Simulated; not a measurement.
# TaAl3, r2SCAN with spin-orbit coupling: a self-consistent calculation at fixed positions

Program: an electronic-structure code (development build), plane waves with its own PAW datasets. The cell matches entry 4312726 of the Crystallography Open Database, at 1.037 times its volume per atom.

## Input

Lengths are in Å, energies in eV and positions fractional. Keys for the starting density, mixing and convergence are left out.

```yaml
crystal:
  lattice:
    - [0.0, 3.888095, 0.0]
    - [3.888095, 0.0, 0.0]
    - [1.944048, 1.944048, -4.322232]
  atoms:
    - { symbol: Ta, position: [0.5, 0.5, 0.0] }
    - { symbol: Al, position: [0.0, 0.0, 0.0] }
    - { symbol: Al, position: [0.75, 0.25, 0.5] }
    - { symbol: Al, position: [0.25, 0.75, 0.5] }
kpoints:
  mp_grid: { grid: [5, 5, 4], shift: [0.5, 0.5, 0.5] }
magnetization:
  noncollinear: true
  spin_orbit: true
scf:
  occupations: { method: fermi_dirac }
hamiltonian:
  pseudopotentials: { kind: paw_fr }
  xc: r2scan
basis:
  ecutwfc: 500
```

## Result

- Free energy: -11542.6355 eV per cell, -2885.6589 eV per atom (its zero depends on the PAW datasets)
- Energy extrapolated to zero smearing: -11542.6266 eV per cell
- Valence electrons: 22
- k-points at the start of the run: 30
- Spin: spinor wavefunctions, with every site's spin moment under 0.01 μB

Electrons near each atom are the smooth valence density's integral over a sphere (radii in Å: Ta 1.40, Al 1.40). The spheres may overlap, only waves up to 11 Å⁻¹ are summed, and the values aren't ionic charges.

| Atom | Electrons |
|---|---|
| Ta 1 | 11.24 |
| Al 2 | 2.31 |
| Al 3 | 2.26 |
| Al 4 | 2.26 |

Long-wave Fourier components of the smooth valence density, as its integral over the cell times exp(-iG·r), in electrons:

| h k l | d, Å | Re | Im |
|---|---|---|---|
| 0 0 1 | 4.322 | 7.76 | 0.00 |
| 1 0 0 | 3.546 | -6.98 | 0.00 |
| 0 1 0 | 3.546 | -6.98 | 0.00 |
| 0 1 1 | 3.546 | -6.98 | 0.00 |
| 1 0 1 | 3.546 | -6.98 | 0.00 |
| 1 -1 0 | 2.749 | 5.55 | 0.00 |
| 1 1 1 | 2.749 | 5.56 | 0.00 |
| 1 1 0 | 2.320 | 4.50 | 0.00 |
| 1 1 2 | 2.320 | 4.50 | 0.00 |
| 1 -1 1 | 2.320 | 4.50 | 0.00 |
| 1 -1 -1 | 2.320 | 4.50 | 0.00 |
| 1 0 -1 | 2.315 | -4.37 | 0.00 |
| 0 1 2 | 2.315 | -4.37 | 0.00 |
| 0 1 -1 | 2.315 | -4.37 | 0.00 |

This state isn't known to be the ground state.
